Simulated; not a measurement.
# Sr2B4Ir4, r2SCAN: a self-consistent calculation at fixed positions

Program: an electronic-structure code (development build), plane waves with its own PAW datasets. The cell matches entry 7209434 of the Crystallography Open Database, at 1.006 times its volume per atom.

## Input

Lengths are in Å, energies in eV and positions fractional. Keys for the starting density, mixing and convergence are left out.

```yaml
crystal:
  lattice:
    - [0.0, 4.7118505, 3.01981316]
    - [5.37273212, 0.0, 3.01981316]
    - [5.37273212, 4.7118505, 0.0]
  atoms:
    - { symbol: Sr, position: [0.0, 0.0, 0.0] }
    - { symbol: Sr, position: [0.25, 0.25, 0.25] }
    - { symbol: B, position: [0.323, 0.677, 0.323] }
    - { symbol: B, position: [0.677, 0.323, 0.677] }
    - { symbol: B, position: [0.927, 0.573, 0.927] }
    - { symbol: B, position: [0.573, 0.927, 0.573] }
    - { symbol: Ir, position: [0.6302, 0.3698, 0.3698] }
    - { symbol: Ir, position: [0.3698, 0.6302, 0.6302] }
    - { symbol: Ir, position: [0.6198, 0.8802, 0.8802] }
    - { symbol: Ir, position: [0.8802, 0.6198, 0.6198] }
kpoints:
  mp_grid: { grid: [4, 4, 4], shift: [0.0, 0.5, 0.5] }
magnetization:
  spin_polarized: false
scf:
  occupations: { method: fermi_dirac }
  lower_state_search: "off"
hamiltonian:
  pseudopotentials: { kind: paw }
  xc: r2scan
basis:
  ecutwfc: 500
```

## Result

- Free energy: -55538.6630 eV per cell, -5553.8663 eV per atom (its zero depends on the PAW datasets)
- Energy extrapolated to zero smearing: -55538.6441 eV per cell
- Valence electrons: 100
- k-points at the start of the run: 15
- Spin: not polarised

Electrons near each atom are the smooth valence density's integral over a sphere (radii in Å: Sr 1.40, B 1.15, Ir 1.40). The spheres may overlap, only waves up to 11 Å⁻¹ are summed, and the values aren't ionic charges.

| Atom | Electrons |
|---|---|
| Sr 1 | 8.12 |
| Sr 2 | 8.12 |
| B 3 | 3.12 |
| B 4 | 3.12 |
| B 5 | 3.12 |
| B 6 | 3.12 |
| Ir 7 | 16.41 |
| Ir 8 | 16.41 |
| Ir 9 | 16.41 |
| Ir 10 | 16.41 |

Long-wave Fourier components of the smooth valence density, as its integral over the cell times exp(-iG·r), in electrons:

| h k l | d, Å | Re | Im |
|---|---|---|---|
| 0 0 1 | 4.596 | -13.4 | 13.4 |
| 0 1 0 | 4.596 | -13.4 | 13.4 |
| 1 0 0 | 4.596 | -13.4 | 13.4 |
| 1 1 1 | 4.596 | -13.4 | -13.4 |
| 1 1 2 | 3.542 | 3.67 | 0.00 |
| 1 -1 0 | 3.542 | 3.67 | 0.00 |
| 0 1 2 | 2.928 | 18.4 | 18.4 |
| 0 2 1 | 2.928 | 18.4 | 18.4 |
| 1 2 2 | 2.928 | 18.4 | -18.4 |
| 1 -1 -1 | 2.928 | 18.4 | 18.4 |
| 1 0 2 | 2.698 | -5.95 | -5.95 |
| 1 -1 1 | 2.698 | -5.95 | 5.95 |
| 2 0 1 | 2.698 | -5.95 | -5.95 |
| 2 1 2 | 2.698 | -5.95 | 5.95 |

This state isn't known to be the ground state.
